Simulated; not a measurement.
# LaSn3, r2SCAN0: a self-consistent calculation at fixed positions

Program: an electronic-structure code (development build), plane waves with its own PAW datasets. The cell is strained, with displaced atoms. It was generated, and needn't be a real material.

## Input

Lengths are in Å, energies in eV and positions fractional. Keys for the starting density, mixing and convergence are left out.

```yaml
crystal:
  lattice:
    - [4.703397, -0.077952, 0.041928]
    - [-0.077952, 4.764781, 0.157464]
    - [0.041928, 0.157464, 4.981042]
  atoms:
    - { symbol: La, position: [0.996146, 0.961259, 0.055186] }
    - { symbol: Sn, position: [0.081656, 0.47739, 0.509044] }
    - { symbol: Sn, position: [0.552952, 0.108193, 0.516361] }
    - { symbol: Sn, position: [0.524155, 0.47825, 0.993062] }
kpoints:
  mp_grid: { grid: [2, 2, 2], shift: [0, 0, 0] }
magnetization:
  spin_polarized: false
scf:
  occupations: { method: gaussian, width: 0.1102 }
hamiltonian:
  pseudopotentials: { kind: paw }
  xc: r2scan0
basis:
  ecutwfc: 500
```

## Result

The hybrid ran on the mesh above. Its free energy and density were then corrected to a 4×4×4 mesh, by adding the change that an r2SCAN run showed between the two meshes.

- Free energy: -24382.0274 eV per cell, -6095.5069 eV per atom (its zero depends on the PAW datasets)
- Valence electrons: 53
- k-points at the start of the run: 8
- Spin: not polarised

Electrons near each atom are the smooth valence density's integral over a sphere (radii in Å: La 1.40, Sn 1.40). The spheres may overlap, only waves up to 11 Å⁻¹ are summed, and the values aren't ionic charges.

| Atom | Electrons |
|---|---|
| La 1 | 8.16 |
| Sn 2 | 12.27 |
| Sn 3 | 12.28 |
| Sn 4 | 12.27 |

Long-wave Fourier components of the smooth valence density, as the integral over the cell of the density times exp(-iG·r), in electrons:

| h k l | d, Å | Re | Im |
|---|---|---|---|
| 0 0 1 | 4.973 | -4.35 | -0.21 |
| 0 1 0 | 4.755 | -6.50 | -8.22 |
| 1 0 0 | 4.701 | -4.71 | 0.05 |
| 0 1 1 | 3.554 | -1.49 | 5.14 |
| 1 0 1 | 3.449 | -3.90 | 0.52 |
| 1 -1 0 | 3.401 | -2.37 | -1.14 |
| 1 0 -1 | 3.384 | -3.78 | 5.40 |
| 0 1 -1 | 3.330 | -3.82 | 8.30 |
| 1 1 0 | 3.288 | 0.24 | 11.7 |
| 1 -1 -1 | 2.851 | 24.3 | -3.09 |
| 1 1 1 | 2.819 | 21.6 | -10.2 |
| 1 -1 1 | 2.765 | 23.2 | -6.70 |
| 1 1 -1 | 2.672 | 21.2 | -6.64 |
| 0 0 2 | 2.486 | 22.3 | -3.24 |

This state isn't known to be the ground state.
